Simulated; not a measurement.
# Mg2In2, r2SCAN: a self-consistent calculation at fixed positions

Program: an electronic-structure code (development build), plane waves with its own PAW datasets. The cell matches entry 1538230 of the Crystallography Open Database, at 0.972 times its volume per atom.

## Input

Lengths are in Å, energies in eV and positions fractional. Keys for the starting density, mixing and convergence are left out.

```yaml
crystal:
  lattice:
    - [4.536378, 0.0, 0.0]
    - [0.0, 4.536378, 0.0]
    - [0.0, 0.0, 4.350169]
  atoms:
    - { symbol: Mg, position: [0.0, 0.5, 0.5] }
    - { symbol: Mg, position: [0.5, 0.0, 0.5] }
    - { symbol: In, position: [0.0, 0.0, 0.0] }
    - { symbol: In, position: [0.5, 0.5, 0.0] }
kpoints:
  mp_grid: { grid: [4, 4, 4], shift: [0.0, 0.0, 0.5] }
magnetization:
  spin_polarized: false
scf:
  occupations: { method: fermi_dirac }
  lower_state_search: "off"
hamiltonian:
  pseudopotentials: { kind: paw }
  xc: r2scan
basis:
  ecutwfc: 500
```

## Result

- Free energy: -15076.9242 eV per cell, -3769.2311 eV per atom (its zero depends on the PAW datasets)
- Energy extrapolated to zero smearing: -15076.8865 eV per cell
- Valence electrons: 46
- k-points at the start of the run: 12
- Spin: not polarised

Electrons near each atom are the smooth valence density's integral over a sphere (radii in Å: Mg 1.40, In 1.40). The spheres may overlap, only waves up to 11 Å⁻¹ are summed, and the values aren't ionic charges.

| Atom | Electrons |
|---|---|
| Mg 1 | 8.85 |
| Mg 2 | 8.85 |
| In 3 | 11.50 |
| In 4 | 11.50 |

Long-wave Fourier components of the smooth valence density, as its integral over the cell times exp(-iG·r), in electrons:

| h k l | d, Å | Re | Im |
|---|---|---|---|
| 0 0 1 | 4.350 | 3.23 | 0.00 |
| 1 1 0 | 3.208 | 1.57 | 0.00 |
| 1 -1 0 | 3.208 | 1.57 | 0.00 |
| 1 1 1 | 2.582 | 26.1 | 0.00 |
| 1 1 -1 | 2.582 | 26.1 | 0.00 |
| 1 -1 1 | 2.582 | 26.1 | 0.00 |
| 1 -1 -1 | 2.582 | 26.1 | 0.00 |
| 0 2 0 | 2.268 | 23.5 | 0.00 |
| 2 0 0 | 2.268 | 23.5 | 0.00 |
| 0 0 2 | 2.175 | 22.6 | 0.00 |
| 0 2 1 | 2.011 | -2.07 | 0.00 |
| 0 2 -1 | 2.011 | -2.07 | 0.00 |
| 2 0 1 | 2.011 | -2.07 | 0.00 |
| 2 0 -1 | 2.011 | -2.07 | 0.00 |

This state isn't known to be the ground state.
